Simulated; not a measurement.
# Tl4S4, HSE06: a self-consistent calculation at fixed positions

Program: an electronic-structure code (development build), plane waves with its own PAW datasets. The cell is a known structure type with other elements put in, at an estimated volume, with no exact symmetry. It was generated, and needn't be a real material.

## Input

Lengths are in Å, energies in eV and positions fractional. Keys for the starting density, mixing and convergence are left out.

```yaml
crystal:
  lattice:
    - [2.11497973, 3.7656762, 0.06109824]
    - [-1.92479561, 3.65587332, 0.05457641]
    - [0.02325522, 0.23815263, 14.74139958]
  atoms:
    - { symbol: Tl, position: [0.339622, 0.335609, 0.10222] }
    - { symbol: Tl, position: [0.680803, 0.66171, 0.594186] }
    - { symbol: Tl, position: [0.313077, 0.375023, 0.399395] }
    - { symbol: Tl, position: [0.661187, 0.669724, 0.892202] }
    - { symbol: S, position: [0.96171, 0.056646, 0.996701] }
    - { symbol: S, position: [0.00629, 0.006717, 0.507391] }
    - { symbol: S, position: [0.654004, 0.681339, 0.25472] }
    - { symbol: S, position: [0.314011, 0.333968, 0.751144] }
kpoints:
  mp_grid: { grid: [3, 3, 1], shift: [0, 0, 0] }
magnetization:
  spin_polarized: false
scf:
  occupations: { method: fermi_dirac }
hamiltonian:
  pseudopotentials: { kind: paw }
  xc: hse06
basis:
  ecutwfc: 420
```

## Result

The hybrid ran on the mesh above. Its free energy and density were then corrected to a 5×5×2 mesh, by adding the change that a PBE run showed between the two meshes.

- Free energy: -49399.9447 eV per cell, -6174.9931 eV per atom (its zero depends on the PAW datasets)
- Valence electrons: 76
- k-points at the start of the run: 5
- Spin: not polarised

Electrons near each atom are the smooth valence density's integral over a sphere (radii in Å: Tl 1.40, S 1.32). The spheres may overlap, only waves up to 11 Å⁻¹ are summed, and the values aren't ionic charges.

| Atom | Electrons |
|---|---|
| Tl 1 | 11.13 |
| Tl 2 | 11.18 |
| Tl 3 | 11.13 |
| Tl 4 | 11.11 |
| S 5 | 5.24 |
| S 6 | 5.28 |
| S 7 | 5.00 |
| S 8 | 5.00 |

Long-wave Fourier components of the smooth valence density, as its integral over the cell times exp(-iG·r), in electrons:

| h k l | d, Å | Re | Im |
|---|---|---|---|
| 0 0 1 | 14.736 | -0.83 | 0.32 |
| 0 0 2 | 7.368 | 13.1 | 0.64 |
| 0 0 3 | 4.912 | -2.32 | 0.76 |
| 1 1 0 | 3.705 | -12.4 | -0.01 |
| 0 0 4 | 3.684 | -13.2 | -2.93 |
| 1 0 0 | 3.625 | -11.8 | 0.22 |
| 1 1 1 | 3.621 | 11.7 | -1.17 |
| 1 1 -1 | 3.567 | -11.2 | 0.84 |
| 1 0 1 | 3.534 | -12.5 | 1.26 |
| 1 0 -1 | 3.506 | 9.49 | -0.03 |
| 0 1 0 | 3.468 | -14.3 | 0.10 |
| 0 1 1 | 3.386 | -8.04 | -1.21 |
| 0 1 -1 | 3.366 | 11.1 | -3.10 |
| 1 1 2 | 3.353 | 5.83 | 0.34 |

This state isn't known to be the ground state.
